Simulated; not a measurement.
# VClC3H9, a composed functional: a self-consistent calculation at fixed positions

Program: an electronic-structure code (development build), plane waves with its own PAW datasets. The system is an isolated atom, molecule or cluster in a periodic box.

## Input

Lengths are in Å, energies in eV and positions fractional. Keys for the starting density, mixing and convergence are left out.

```yaml
crystal:
  lattice:
    - [15.684179, 0.0, 0.0]
    - [0.0, 15.684179, 0.0]
    - [0.0, 0.0, 15.684179]
  atoms:
    - { symbol: V, position: [0.5, 0.5, 0.5], spin: 2 }
    - { symbol: Cl, position: [0.585109488, 0.585109488, 0.585109488] }
    - { symbol: C, position: [0.58092203, 0.41907797, 0.41907797] }
    - { symbol: H, position: [0.620945519, 0.379054481, 0.459402201] }
    - { symbol: H, position: [0.540597799, 0.379054481, 0.379054481] }
    - { symbol: H, position: [0.620945519, 0.459402201, 0.379054481] }
    - { symbol: C, position: [0.41907797, 0.58092203, 0.41907797] }
    - { symbol: H, position: [0.379054481, 0.620945519, 0.459402201] }
    - { symbol: H, position: [0.459402201, 0.620945519, 0.379054481] }
    - { symbol: H, position: [0.379054481, 0.540597799, 0.379054481] }
    - { symbol: C, position: [0.41907797, 0.41907797, 0.58092203] }
    - { symbol: H, position: [0.432619628, 0.432619628, 0.647728092] }
    - { symbol: H, position: [0.352271908, 0.432619628, 0.567380372] }
    - { symbol: H, position: [0.432619628, 0.352271908, 0.567380372] }
kpoints:
  mp_grid: { grid: [1, 1, 1], shift: [0.0, 0.0, 0.0] }
magnetization:
  spin_polarized: true
scf:
  occupations: { method: methfessel_paxton, width: 0.0131 }
hamiltonian:
  pseudopotentials: { kind: paw }
  xc: { exchange: { slater: 0.29, b88: 0.71 }, correlation: pbe }
basis:
  ecutwfc: 420
```

## Result

- Free energy: -4845.3439 eV per cell, -346.0960 eV per atom (its zero depends on the PAW datasets)
- Energy extrapolated to zero smearing: -4845.3439 eV per cell
- Valence electrons: 41
- k-points at the start of the run: 1 (the crystal's symmetry wasn't imposed)
- Spin: collinear
- Total spin moment of the cell: about 1.0 μB

Electrons near each atom are the smooth valence density's integral over a sphere (radii in Å: V 1.40, Cl 1.28, C 1.06, H 0.66). The spheres may overlap, only waves up to 11 Å⁻¹ are summed, and the values aren't ionic charges. The spin moments are the program's own, from other spheres that don't overlap.

| Atom | Electrons | Spin moment, μB |
|---|---|---|
| V 1 | 11.98 | 0.97 |
| Cl 2 | 6.15 | -0.02 |
| C 3 | 4.36 | -0.01 |
| H 4 | 0.86 | 0.00 |
| H 5 | 0.86 | 0.00 |
| H 6 | 0.85 | 0.00 |
| C 7 | 4.36 | -0.01 |
| H 8 | 0.86 | 0.00 |
| H 9 | 0.86 | 0.00 |
| H 10 | 0.86 | 0.00 |
| C 11 | 4.36 | -0.01 |
| H 12 | 0.86 | 0.00 |
| H 13 | 0.86 | 0.00 |
| H 14 | 0.86 | 0.00 |

Long-wave Fourier components of the smooth valence density, as its integral over the cell times exp(-iG·r), in electrons:

| h k l | d, Å | Re | Im |
|---|---|---|---|
| 0 0 1 | 15.684 | -36.0 | 0.05 |
| 0 1 0 | 15.684 | -36.0 | 0.06 |
| 1 0 0 | 15.684 | -36.0 | 0.06 |
| 0 1 1 | 11.090 | 31.7 | -0.09 |
| 0 1 -1 | 11.090 | 31.8 | 0.00 |
| 1 0 1 | 11.090 | 31.7 | -0.09 |
| 1 0 -1 | 11.090 | 31.8 | 0.00 |
| 1 1 0 | 11.090 | 31.7 | -0.09 |
| 1 -1 0 | 11.090 | 31.8 | 0.00 |
| 1 1 1 | 9.055 | -28.1 | -3.14 |
| 1 1 -1 | 9.055 | -28.2 | 3.29 |
| 1 -1 1 | 9.055 | -28.2 | 3.34 |
| 1 -1 -1 | 9.055 | -28.2 | -3.34 |
| 0 0 2 | 7.842 | 23.6 | -0.13 |

This state isn't known to be the ground state.
